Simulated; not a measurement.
# Cl8Th2, LDA: a self-consistent calculation at fixed positions

Program: an electronic-structure code (development build), plane waves with its own PAW datasets. The cell is disordered. It was generated, and needn't be a real material.

## Input

Lengths are in Å, energies in eV and positions fractional. Keys for the starting density, mixing and convergence are left out.

```yaml
crystal:
  lattice:
    - [6.333751, -0.718151, -0.057403]
    - [0.808864, 6.258997, -1.208297]
    - [1.467385, 0.047176, 6.998041]
  atoms:
    - { symbol: Cl, position: [0.35577, 0.327266, 0.340924] }
    - { symbol: Cl, position: [0.164627, 0.96139, 0.29068] }
    - { symbol: Cl, position: [0.665337, 0.080992, 0.029654] }
    - { symbol: Cl, position: [0.820933, 0.581966, 0.204458] }
    - { symbol: Cl, position: [0.956267, 0.759262, 0.897531] }
    - { symbol: Cl, position: [0.13905, 0.678946, 0.527403] }
    - { symbol: Cl, position: [0.438853, 0.641922, 0.117344] }
    - { symbol: Cl, position: [0.650922, 0.823688, 0.699484] }
    - { symbol: Th, position: [0.194958, 0.226863, 0.913728] }
    - { symbol: Th, position: [0.772302, 0.29884, 0.566164] }
kpoints:
  mp_grid: { grid: [3, 3, 3], shift: [0.0, 0.0, 0.0] }
magnetization:
  spin_polarized: false
scf:
  occupations: { method: tetrahedron }
  lower_state_search: "off"
hamiltonian:
  pseudopotentials: { kind: paw }
  xc: lda
basis:
  ecutwfc: 420
```

## Result

- Free energy: -34098.7678 eV per cell, -3409.8768 eV per atom (its zero depends on the PAW datasets)
- Valence electrons: 80
- k-points at the start of the run: 14
- Spin: not polarised

Electrons near each atom are the smooth valence density's integral over a sphere (radii in Å: Cl 1.28, Th 1.40). The spheres may overlap, only waves up to 11 Å⁻¹ are summed, and the values aren't ionic charges.

| Atom | Electrons |
|---|---|
| Cl 1 | 6.07 |
| Cl 2 | 6.07 |
| Cl 3 | 6.07 |
| Cl 4 | 6.06 |
| Cl 5 | 6.08 |
| Cl 6 | 6.05 |
| Cl 7 | 6.06 |
| Cl 8 | 6.09 |
| Th 9 | 8.25 |
| Th 10 | 8.25 |

Long-wave Fourier components of the smooth valence density, as its integral over the cell times exp(-iG·r), in electrons:

| h k l | d, Å | Re | Im |
|---|---|---|---|
| 0 0 1 | 6.926 | 3.91 | -3.47 |
| 0 1 0 | 6.344 | -1.75 | 0.97 |
| 1 0 0 | 6.246 | 3.54 | 0.79 |
| 1 0 1 | 5.180 | -9.66 | 3.53 |
| 0 1 -1 | 5.097 | 5.67 | -3.17 |
| 1 1 0 | 4.561 | -2.23 | 3.63 |
| 0 1 1 | 4.348 | 4.62 | 5.98 |
| 1 -1 0 | 4.348 | 2.93 | -4.61 |
| 1 0 -1 | 4.237 | 5.26 | -3.51 |
| 1 -1 1 | 4.176 | 1.91 | 1.29 |
| 1 1 1 | 3.866 | -11.1 | -5.30 |
| 1 1 -1 | 3.755 | -4.30 | 5.94 |
| 0 0 2 | 3.463 | 2.77 | -1.39 |
| 1 -1 -1 | 3.330 | 13.7 | 5.89 |

This state isn't known to be the ground state.
